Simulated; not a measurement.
# Pd2Dy2, PBE: a self-consistent calculation at fixed positions

Program: an electronic-structure code (development build), plane waves with its own PAW datasets. The cell is strained, with displaced atoms. It was generated, and needn't be a real material.

## Input

Lengths are in Å, energies in eV and positions fractional. Keys for the starting density, mixing and convergence are left out.

```yaml
crystal:
  lattice:
    - [3.546453, 0.033671, -3.566319]
    - [-0.008884, 3.670859, -0.042555]
    - [3.397075, -0.051439, 3.416941]
  atoms:
    - { symbol: Pd, position: [0.995135, 0.510687, 0.509892] }
    - { symbol: Pd, position: [0.49315, 0.499496, 0.005474] }
    - { symbol: Dy, position: [0.987665, 0.991495, 0.991259] }
    - { symbol: Dy, position: [0.506029, 0.994348, 0.510014] }
kpoints:
  mp_grid: { grid: [4, 5, 4], shift: [0.5, 0.0, 0.5] }
magnetization:
  spin_polarized: false
scf:
  occupations: { method: fermi_dirac }
  lower_state_search: "off"
hamiltonian:
  pseudopotentials: { kind: paw }
  xc: pbe
basis:
  ecutwfc: 420
```

## Result

- Free energy: -35152.4643 eV per cell, -8788.1161 eV per atom (its zero depends on the PAW datasets)
- Energy extrapolated to zero smearing: -35151.6578 eV per cell
- Valence electrons: 76
- k-points at the start of the run: 40
- Spin: not polarised

Electrons near each atom are the smooth valence density's integral over a sphere (radii in Å: Pd 1.40, Dy 1.40). The spheres may overlap, only waves up to 11 Å⁻¹ are summed, and the values aren't ionic charges.

| Atom | Electrons |
|---|---|
| Pd 1 | 17.26 |
| Pd 2 | 17.26 |
| Dy 3 | 17.91 |
| Dy 4 | 17.91 |

Long-wave Fourier components of the smooth valence density, as the integral over the cell of the density times exp(-iG·r), in electrons:

| h k l | d, Å | Re | Im |
|---|---|---|---|
| 1 0 0 | 5.029 | -0.03 | 1.72 |
| 0 0 1 | 4.817 | 0.03 | 2.35 |
| 0 1 0 | 3.670 | 1.89 | 2.15 |
| 1 0 -1 | 3.489 | 2.00 | -1.55 |
| 1 0 1 | 3.469 | 1.72 | 0.74 |
| 1 1 0 | 2.983 | -0.11 | 2.64 |
| 0 1 -1 | 2.949 | 0.07 | -1.74 |
| 1 -1 0 | 2.946 | 0.08 | 0.55 |
| 0 1 1 | 2.891 | -0.16 | 0.56 |
| 1 1 -1 | 2.559 | 42.4 | 2.59 |
| 1 -1 1 | 2.528 | 41.9 | -0.22 |
| 2 0 0 | 2.515 | 41.6 | 2.32 |
| 1 1 1 | 2.514 | 41.6 | 0.45 |
| 1 -1 -1 | 2.499 | 41.4 | 1.85 |

This state isn't known to be the ground state. Spin polarisation was switched off, and a magnetic state may lie much lower.
